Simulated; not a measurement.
# K4Ag2As2, r2SCAN: a self-consistent calculation at fixed positions

Program: an electronic-structure code (development build), plane waves with its own PAW datasets. The cell is a known structure type with other elements put in, then strained and with its atoms displaced. It was generated, and needn't be a real material.

## Input

Lengths are in Å, energies in eV and positions fractional. Keys for the starting density, mixing and convergence are left out.

```yaml
crystal:
  lattice:
    - [4.896524, 4.105503, 0.038607]
    - [4.877674, -4.082991, -0.026819]
    - [-0.007496, -0.049692, -6.190344]
  atoms:
    - { symbol: K, position: [0.689461, 0.961301, 0.726147] }
    - { symbol: K, position: [0.306552, 0.034012, 0.230668] }
    - { symbol: K, position: [0.967706, 0.677283, 0.265297] }
    - { symbol: K, position: [0.021894, 0.316664, 0.787457] }
    - { symbol: Ag, position: [0.499769, 0.522967, 0.020771] }
    - { symbol: Ag, position: [0.490812, 0.500028, 0.503587] }
    - { symbol: As, position: [0.218641, 0.77273, 0.733688] }
    - { symbol: As, position: [0.778635, 0.220177, 0.251615] }
kpoints:
  mp_grid: { grid: [3, 3, 3], shift: [0.0, 0.0, 0.0] }
magnetization:
  spin_polarized: false
scf:
  occupations: { method: gaussian, width: 0.2882 }
  lower_state_search: "off"
hamiltonian:
  pseudopotentials: { kind: paw }
  xc: r2scan
basis:
  ecutwfc: 500
```

## Result

- Free energy: -31110.3978 eV per cell, -3888.7997 eV per atom (its zero depends on the PAW datasets)
- Energy extrapolated to zero smearing: -31110.3977 eV per cell
- Valence electrons: 104
- k-points at the start of the run: 14
- Spin: not polarised

Electrons near each atom are the smooth valence density's integral over a sphere (radii in Å: K 1.40, Ag 1.40, As 1.40). The spheres may overlap, only waves up to 11 Å⁻¹ are summed, and the values aren't ionic charges.

| Atom | Electrons |
|---|---|
| K 1 | 7.84 |
| K 2 | 7.84 |
| K 3 | 7.85 |
| K 4 | 7.84 |
| Ag 5 | 17.97 |
| Ag 6 | 17.99 |
| As 7 | 13.97 |
| As 8 | 13.95 |

Long-wave Fourier components of the smooth valence density, as the integral over the cell of the density times exp(-iG·r), in electrons:

| h k l | d, Å | Re | Im |
|---|---|---|---|
| 1 0 0 | 6.291 | -19.7 | -0.55 |
| 0 1 0 | 6.262 | -21.3 | 2.66 |
| 0 0 1 | 6.190 | -0.87 | -2.13 |
| 1 1 0 | 4.887 | 42.3 | -1.20 |
| 1 0 -1 | 4.443 | -13.7 | -1.64 |
| 0 1 1 | 4.426 | -15.9 | 0.06 |
| 1 0 1 | 4.382 | 15.3 | 1.69 |
| 0 1 -1 | 4.379 | 15.0 | -2.57 |
| 1 -1 0 | 4.094 | 2.11 | 3.36 |
| 1 1 -1 | 3.840 | -0.80 | -4.67 |
| 1 1 1 | 3.831 | -2.79 | -7.28 |
| 1 -1 -1 | 3.440 | 14.5 | 3.39 |
| 1 -1 1 | 3.390 | -12.9 | 0.20 |
| 2 0 0 | 3.145 | 8.93 | 1.66 |

This state isn't known to be the ground state.
